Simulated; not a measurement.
# CH3Cl, PBE: a self-consistent calculation at fixed positions

Program: an electronic-structure code (development build), plane waves with its own PAW datasets. The system is an isolated atom, molecule or cluster in a periodic box.

## Input

Lengths are in Å, energies in eV and positions fractional. Keys for the starting density, mixing and convergence are left out.

```yaml
crystal:
  lattice:
    - [13.621532, 0.0, 0.0]
    - [0.0, 14.081637, 0.0]
    - [0.0, 0.0, 13.449836]
  atoms:
    - { symbol: C, position: [0.510146355, 0.467169616, 0.510636837] }
    - { symbol: H, position: [0.433561655, 0.471345592, 0.530251871] }
    - { symbol: H, position: [0.516132495, 0.435020913, 0.439096378] }
    - { symbol: Cl, position: [0.566438345, 0.580604576, 0.509720723] }
    - { symbol: H, position: [0.543602865, 0.419395424, 0.560903622] }
kpoints:
  mp_grid: { grid: [1, 1, 1], shift: [0.0, 0.0, 0.0] }
magnetization:
  spin_polarized: false
scf:
  occupations: { method: fermi_dirac }
  lower_state_search: "off"
hamiltonian:
  pseudopotentials: { kind: paw }
  xc: pbe
basis:
  ecutwfc: 420
```

## Result

- Free energy: -1379.1688 eV per cell, -275.8338 eV per atom (its zero depends on the PAW datasets)
- Energy extrapolated to zero smearing: -1379.1688 eV per cell
- Valence electrons: 14
- k-points at the start of the run: 1
- Spin: not polarised

Electrons near each atom are the smooth valence density's integral over a sphere (radii in Å: C 1.06, H 0.66, Cl 1.28). The spheres may overlap, only waves up to 11 Å⁻¹ are summed, and the values aren't ionic charges.

| Atom | Electrons |
|---|---|
| C 1 | 4.57 |
| H 2 | 0.89 |
| H 3 | 0.91 |
| Cl 4 | 6.34 |
| H 5 | 0.92 |

Long-wave Fourier components of the smooth valence density, as its integral over the cell times exp(-iG·r), in electrons:

| h k l | d, Å | Re | Im |
|---|---|---|---|
| 0 1 0 | 14.082 | -12.5 | 1.59 |
| 1 0 0 | 13.621 | -12.9 | 3.02 |
| 0 0 1 | 13.450 | -13.4 | 0.85 |
| 1 1 0 | 9.790 | 10.3 | -3.82 |
| 1 -1 0 | 9.790 | 12.6 | -1.29 |
| 0 1 1 | 9.726 | 11.8 | -2.31 |
| 0 1 -1 | 9.726 | 12.0 | -0.79 |
| 1 0 1 | 9.571 | 12.1 | -3.65 |
| 1 0 -1 | 9.571 | 12.5 | -2.11 |
| 1 1 1 | 7.915 | -9.63 | 4.31 |
| 1 1 -1 | 7.915 | -10.1 | 3.05 |
| 1 -1 1 | 7.915 | -12.0 | 1.94 |
| 1 -1 -1 | 7.915 | -12.2 | 0.46 |
| 0 2 0 | 7.041 | 8.53 | -2.20 |

This state isn't known to be the ground state.
